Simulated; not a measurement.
# Mg2Te2, a composed functional: a self-consistent calculation at fixed positions

Program: an electronic-structure code (development build), plane waves with its own PAW datasets. The cell matches entry 9008870 of the Crystallography Open Database, at 0.985 times its volume per atom.

## Input

Lengths are in Å, energies in eV and positions fractional. Keys for the starting density, mixing and convergence are left out.

```yaml
crystal:
  lattice:
    - [2.248577, 3.894645, 0.0]
    - [-2.248577, 3.894645, 0.0]
    - [0.0, 0.0, 7.292952]
  atoms:
    - { symbol: Mg, position: [0.33333, 0.33334, 0.0] }
    - { symbol: Mg, position: [0.66666, 0.66667, 0.5] }
    - { symbol: Te, position: [0.33333, 0.33334, 0.385] }
    - { symbol: Te, position: [0.66666, 0.66667, 0.885] }
kpoints:
  mp_grid: { grid: [5, 5, 3], shift: [0.0, 0.0, 0.5] }
magnetization:
  spin_polarized: false
scf:
  occupations: { method: cold, width: 0.0516 }
  lower_state_search: "off"
hamiltonian:
  pseudopotentials: { kind: paw }
  xc: { exchange: r2scan, correlation: pbe }
basis:
  ecutwfc: 500
```

## Result

- Free energy: -17846.1657 eV per cell, -4461.5414 eV per atom (its zero depends on the PAW datasets)
- Energy extrapolated to zero smearing: -17846.1657 eV per cell
- Valence electrons: 52
- k-points at the start of the run: 10
- Spin: not polarised

Electrons near each atom are the smooth valence density's integral over a sphere (radii in Å: Mg 1.40, Te 1.40). The spheres may overlap, only waves up to 11 Å⁻¹ are summed, and the values aren't ionic charges.

| Atom | Electrons |
|---|---|
| Mg 1 | 8.92 |
| Mg 2 | 8.92 |
| Te 3 | 14.30 |
| Te 4 | 14.30 |

Long-wave Fourier components of the smooth valence density, as its integral over the cell times exp(-iG·r), in electrons:

| h k l | d, Å | Re | Im |
|---|---|---|---|
| 0 1 0 | 3.895 | -19.3 | 0.00 |
| 1 0 0 | 3.895 | -19.3 | 0.00 |
| 1 1 0 | 3.895 | -19.3 | 0.00 |
| 0 0 2 | 3.647 | 18.0 | 21.9 |
| 0 1 1 | 3.436 | -12.1 | 0.82 |
| 0 1 -1 | 3.436 | 12.1 | 0.82 |
| 1 0 1 | 3.436 | -12.1 | 0.82 |
| 1 0 -1 | 3.436 | 12.1 | 0.82 |
| 1 1 1 | 3.436 | 12.1 | -0.82 |
| 1 1 -1 | 3.436 | -12.1 | -0.82 |
| 0 1 2 | 2.662 | -7.78 | -8.29 |
| 0 1 -2 | 2.662 | -7.78 | 8.29 |
| 1 0 2 | 2.662 | -7.78 | -8.29 |
| 1 0 -2 | 2.662 | -7.78 | 8.29 |

This state isn't known to be the ground state.
